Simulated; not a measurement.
# K2F10, PBE: a self-consistent calculation at fixed positions

Program: an electronic-structure code (development build), plane waves with its own PAW datasets. The cell is a slab in vacuum. It was generated, and needn't be a real material.

## Input

Lengths are in Å, energies in eV and positions fractional. Keys for the starting density, mixing and convergence are left out.

```yaml
crystal:
  lattice:
    - [6.101486, 0.0, 0.0]
    - [-2.902692, 7.492114, 0.0]
    - [0.0, 0.0, 24.11704713]
  atoms:
    - { symbol: K, position: [0.441312, 0.863835, 0.45029618] }
    - { symbol: K, position: [0.754517, 0.458778, 0.51181446] }
    - { symbol: F, position: [0.063804, 0.045549, 0.57119159] }
    - { symbol: F, position: [0.129711, 0.269948, 0.39053826] }
    - { symbol: F, position: [0.517937, 0.40491, 0.60946174] }
    - { symbol: F, position: [0.01116, 0.614706, 0.41586234] }
    - { symbol: F, position: [0.837187, 0.170877, 0.46180788] }
    - { symbol: F, position: [0.730368, 0.787877, 0.53028992] }
    - { symbol: F, position: [0.913181, 0.276457, 0.59367676] }
    - { symbol: F, position: [0.189344, 0.705503, 0.54397259] }
    - { symbol: F, position: [0.364072, 0.132676, 0.50208393] }
    - { symbol: F, position: [0.4632, 0.528185, 0.42937786] }
kpoints:
  mp_grid: { grid: [3, 3, 1], shift: [0.5, 0.5, 0.0] }
magnetization:
  spin_polarized: false
scf:
  occupations: { method: fermi_dirac }
hamiltonian:
  pseudopotentials: { kind: paw }
  xc: pbe
basis:
  ecutwfc: 420
```

## Result

- Free energy: -11134.2430 eV per cell, -927.8536 eV per atom (its zero depends on the PAW datasets)
- Energy extrapolated to zero smearing: -11133.5100 eV per cell
- Valence electrons: 88
- k-points at the start of the run: 5
- Spin: not polarised

Electrons near each atom are the smooth valence density's integral over a sphere (radii in Å: K 1.40, F 0.96). The spheres may overlap, only waves up to 11 Å⁻¹ are summed, and the values aren't ionic charges.

| Atom | Electrons |
|---|---|
| K 1 | 7.80 |
| K 2 | 7.81 |
| F 3 | 6.23 |
| F 4 | 6.27 |
| F 5 | 6.31 |
| F 6 | 6.38 |
| F 7 | 6.36 |
| F 8 | 6.36 |
| F 9 | 6.30 |
| F 10 | 6.37 |
| F 11 | 6.37 |
| F 12 | 6.37 |

Long-wave Fourier components of the smooth valence density, as its integral over the cell times exp(-iG·r), in electrons:

| h k l | d, Å | Re | Im |
|---|---|---|---|
| 0 0 1 | 24.117 | -79.8 | 0.05 |
| 0 0 2 | 12.059 | 57.9 | 0.07 |
| 0 0 3 | 8.039 | -29.9 | -0.35 |
| 0 1 0 | 7.492 | -7.86 | -7.34 |
| 0 1 1 | 7.155 | 8.69 | 6.47 |
| 0 1 -1 | 7.155 | 2.75 | 3.22 |
| 0 1 2 | 6.364 | -4.93 | -1.95 |
| 0 1 -2 | 6.364 | 4.35 | 4.49 |
| 0 0 4 | 6.029 | 4.59 | 0.60 |
| 1 0 0 | 5.689 | 3.90 | 0.59 |
| 1 -1 0 | 5.611 | 0.70 | 0.83 |
| 1 0 1 | 5.537 | -7.31 | -1.59 |
| 1 0 -1 | 5.537 | 1.88 | -1.24 |
| 0 1 3 | 5.481 | -1.83 | -3.17 |

This state isn't known to be the ground state.
